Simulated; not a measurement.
# La2NiO4, r2SCAN +U: a self-consistent calculation at fixed positions

Program: an electronic-structure code (development build), plane waves with its own PAW datasets. The cell matches entry 2002186 of the Crystallography Open Database, at 1.042 times its volume per atom.

## Input

Lengths are in Å, energies in eV and positions fractional. Keys for the starting density, mixing and convergence are left out.

```yaml
crystal:
  lattice:
    - [-1.96489851, 1.96489851, 6.42951697]
    - [1.96489851, -1.96489851, 6.42951697]
    - [1.96489851, 1.96489851, -6.42951697]
  atoms:
    - { symbol: La, position: [0.3625, 0.3625, 0.0] }
    - { symbol: La, position: [0.6375, 0.6375, 0.0] }
    - { symbol: Ni, position: [0.0, 0.0, 0.0] }
    - { symbol: O, position: [0.5, 0.0, 0.5] }
    - { symbol: O, position: [0.0, 0.5, 0.5] }
    - { symbol: O, position: [0.1797, 0.1797, 0.0] }
    - { symbol: O, position: [0.8203, 0.8203, 0.0] }
kpoints:
  mp_grid: { grid: [5, 5, 6], shift: [0.5, 0.5, 0.0] }
magnetization:
  spin_polarized: true
scf:
  occupations: { method: fermi_dirac }
hamiltonian:
  pseudopotentials: { kind: paw }
  xc: r2scan
  hubbard:
    projectors: all-electron-ortho-atomic
    sites: [{ species: Ni, l: d, u_eff: 5.15 }]
basis:
  ecutwfc: 500
```

## Result

- Free energy: -20658.1732 eV per cell, -2951.1676 eV per atom (its zero depends on the PAW datasets)
- Energy extrapolated to zero smearing: -20658.1729 eV per cell
- Valence electrons: 64
- k-points at the start of the run: 48
- Spin: collinear
- Total spin moment of the cell: about 2.0 μB

Electrons near each atom are the smooth valence density's integral over a sphere (radii in Å: La 1.40, Ni 1.38, O 0.95). The spheres may overlap, only waves up to 11 Å⁻¹ are summed, and the values aren't ionic charges. The spin moments are the program's own, from other spheres that don't overlap.

| Atom | Electrons | Spin moment, μB |
|---|---|---|
| La 1 | 8.13 | 0.00 |
| La 2 | 8.13 | 0.00 |
| Ni 3 | 17.89 | 1.72 |
| O 4 | 5.78 | 0.06 |
| O 5 | 5.78 | 0.06 |
| O 6 | 5.63 | 0.04 |
| O 7 | 5.63 | 0.04 |

Eigenvalues of the Hubbard occupation matrices (spin up; spin down):

- Ni 3 3d: 0.99 0.99 0.99 0.99 1.00; 0.09 0.15 0.99 0.99 0.99

Long-wave Fourier components of the smooth valence density, as its integral over the cell times exp(-iG·r), in electrons:

| h k l | d, Å | Re | Im |
|---|---|---|---|
| 1 1 -1 | 6.429 | 18.2 | 0.00 |
| 0 1 0 | 3.758 | 11.9 | 0.00 |
| 0 1 -1 | 3.758 | 11.9 | 0.00 |
| 1 0 0 | 3.758 | 11.9 | 0.00 |
| 1 0 -1 | 3.758 | 11.9 | 0.00 |
| 2 2 -2 | 3.215 | 13.1 | 0.00 |
| 1 2 -2 | 2.897 | 11.0 | 0.00 |
| 1 2 -1 | 2.897 | 11.0 | 0.00 |
| 2 1 -2 | 2.897 | 11.0 | 0.00 |
| 2 1 -1 | 2.897 | 11.0 | 0.00 |
| 0 0 1 | 2.779 | 20.0 | 0.00 |
| 1 -1 0 | 2.779 | 20.0 | 0.00 |
| 0 2 -1 | 2.551 | -1.82 | 0.00 |
| 1 1 0 | 2.551 | -1.82 | 0.00 |

This state isn't known to be the ground state.
